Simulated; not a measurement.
# Ni2Cr4O8, a composed functional: a self-consistent calculation at fixed positions

Program: an electronic-structure code (development build), plane waves with its own PAW datasets. The cell is a known structure type with other elements put in, then strained and with its atoms displaced. It was generated, and needn't be a real material.

## Input

Lengths are in Å, energies in eV and positions fractional. Keys for the starting density, mixing and convergence are left out.

```yaml
crystal:
  lattice:
    - [-0.000529, 4.168909, 4.157264]
    - [4.188855, -0.033613, 4.190348]
    - [4.141827, 4.154965, 0.013415]
  atoms:
    - { symbol: Ni, position: [0.143077, 0.119174, 0.074653] }
    - { symbol: Ni, position: [0.903581, 0.846573, 0.886771] }
    - { symbol: Cr, position: [0.504781, 0.4949, 0.511529] }
    - { symbol: Cr, position: [0.982085, 0.500086, 0.526729] }
    - { symbol: Cr, position: [0.501241, 0.494089, 0.000338] }
    - { symbol: Cr, position: [0.452294, 0.006791, 0.498616] }
    - { symbol: O, position: [0.262563, 0.232736, 0.256037] }
    - { symbol: O, position: [0.295768, 0.71353, 0.754853] }
    - { symbol: O, position: [0.256027, 0.302004, 0.707784] }
    - { symbol: O, position: [0.755048, 0.275489, 0.735593] }
    - { symbol: O, position: [0.693228, 0.297557, 0.294763] }
    - { symbol: O, position: [0.719303, 0.743452, 0.724499] }
    - { symbol: O, position: [0.242456, 0.73953, 0.271066] }
    - { symbol: O, position: [0.731048, 0.770971, 0.276684] }
kpoints:
  mp_grid: { grid: [4, 4, 4], shift: [0.0, 0.0, 0.5] }
magnetization:
  spin_polarized: false
scf:
  occupations: { method: fermi_dirac }
  lower_state_search: "off"
hamiltonian:
  pseudopotentials: { kind: paw }
  xc:
    exchange: { pbe: { weight: 1.0, kappa: 0.642, mu: 0.1563 } }
    correlation: pbe
basis:
  ecutwfc: 420
```

## Result

- Free energy: -29539.2741 eV per cell, -2109.9481 eV per atom (its zero depends on the PAW datasets)
- Energy extrapolated to zero smearing: -29538.9966 eV per cell
- Valence electrons: 140
- k-points at the start of the run: 32
- Spin: not polarised

Electrons near each atom are the smooth valence density's integral over a sphere (radii in Å: Ni 1.38, Cr 1.40, O 0.95). The spheres may overlap, only waves up to 11 Å⁻¹ are summed, and the values aren't ionic charges.

| Atom | Electrons |
|---|---|
| Ni 1 | 18.05 |
| Ni 2 | 17.78 |
| Cr 3 | 14.82 |
| Cr 4 | 14.25 |
| Cr 5 | 14.01 |
| Cr 6 | 14.25 |
| O 7 | 5.66 |
| O 8 | 5.78 |
| O 9 | 5.78 |
| O 10 | 5.69 |
| O 11 | 5.69 |
| O 12 | 5.69 |
| O 13 | 5.64 |
| O 14 | 5.67 |

Long-wave Fourier components of the smooth valence density, as the integral over the cell of the density times exp(-iG·r), in electrons:

| h k l | d, Å | Re | Im |
|---|---|---|---|
| 0 1 0 | 4.859 | -7.21 | 1.39 |
| 1 0 0 | 4.808 | -5.08 | -5.25 |
| 1 1 1 | 4.808 | 6.47 | 2.42 |
| 0 0 1 | 4.787 | -2.67 | 5.82 |
| 1 0 1 | 4.178 | 6.26 | 1.39 |
| 1 1 0 | 4.167 | -0.39 | -3.49 |
| 0 1 1 | 4.165 | 4.35 | -3.57 |
| 1 -1 0 | 2.967 | 27.5 | -10.7 |
| 1 2 1 | 2.962 | -25.8 | 2.72 |
| 0 1 -1 | 2.957 | 26.5 | 5.98 |
| 2 1 1 | 2.944 | -25.9 | -1.45 |
| 1 1 2 | 2.933 | -24.5 | -1.90 |
| 1 0 -1 | 2.930 | 26.7 | -7.71 |
| 1 -1 1 | 2.532 | 31.9 | -0.11 |

This state isn't known to be the ground state. Spin polarisation was switched off, and a magnetic state may lie much lower.
